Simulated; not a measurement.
# NaTa4As3, PBEsol: a self-consistent calculation at fixed positions

Program: an electronic-structure code (development build), plane waves with its own PAW datasets. The cell is a known structure type with other elements put in, at an estimated volume. It was generated, and needn't be a real material.

## Input

Lengths are in Å, energies in eV and positions fractional. Keys for the starting density, mixing and convergence are left out.

```yaml
crystal:
  lattice:
    - [2.124686, 3.680057, 0.0]
    - [-2.124686, 3.680057, 0.0]
    - [0.0, -2.453372, 11.163421]
  atoms:
    - { symbol: Na, position: [0.5, 0.5, 0.5] }
    - { symbol: Ta, position: [0.09206, 0.09206, 0.27618] }
    - { symbol: Ta, position: [0.90794, 0.90794, 0.72382] }
    - { symbol: Ta, position: [0.3006, 0.3006, 0.9018] }
    - { symbol: Ta, position: [0.6994, 0.6994, 0.0982] }
    - { symbol: As, position: [0.22599, 0.22599, 0.67797] }
    - { symbol: As, position: [0.77401, 0.77401, 0.32203] }
    - { symbol: As, position: [0.0, 0.0, 0.0] }
kpoints:
  mp_grid: { grid: [5, 5, 2], shift: [0.5, 0.5, 0.0] }
magnetization:
  spin_polarized: false
scf:
  occupations: { method: fermi_dirac }
  lower_state_search: "off"
hamiltonian:
  pseudopotentials: { kind: paw }
  xc: pbesol
basis:
  ecutwfc: 420
```

## Result

- Free energy: -55139.0367 eV per cell, -6892.3796 eV per atom (its zero depends on the PAW datasets)
- Energy extrapolated to zero smearing: -55138.9356 eV per cell
- Valence electrons: 106
- k-points at the start of the run: 18
- Spin: not polarised

Electrons near each atom are the smooth valence density's integral over a sphere (radii in Å: Na 1.40, Ta 1.40, As 1.40). The spheres may overlap, only waves up to 11 Å⁻¹ are summed, and the values aren't ionic charges.

| Atom | Electrons |
|---|---|
| Na 1 | 8.29 |
| Ta 2 | 11.22 |
| Ta 3 | 11.22 |
| Ta 4 | 11.14 |
| Ta 5 | 11.14 |
| As 6 | 14.57 |
| As 7 | 14.57 |
| As 8 | 14.41 |

Long-wave Fourier components of the smooth valence density, as its integral over the cell times exp(-iG·r), in electrons:

| h k l | d, Å | Re | Im |
|---|---|---|---|
| 0 0 1 | 11.163 | 9.11 | 0.00 |
| 0 0 2 | 5.582 | -8.09 | 0.00 |
| 0 0 3 | 3.721 | 29.4 | 0.00 |
| 1 0 0 | 3.658 | 15.9 | 0.00 |
| 0 1 0 | 3.658 | 15.9 | 0.00 |
| 1 1 -1 | 3.658 | 15.9 | 0.00 |
| 0 1 -1 | 3.594 | -9.48 | 0.00 |
| 1 0 -1 | 3.594 | -9.48 | 0.00 |
| 1 1 0 | 3.594 | -9.49 | 0.00 |
| 0 1 1 | 3.369 | 30.0 | 0.00 |
| 1 0 1 | 3.369 | 30.0 | 0.00 |
| 1 1 -2 | 3.369 | 30.0 | 0.00 |
| 1 0 -2 | 3.225 | -9.72 | 0.00 |
| 0 1 -2 | 3.225 | -9.72 | 0.00 |

This state isn't known to be the ground state.
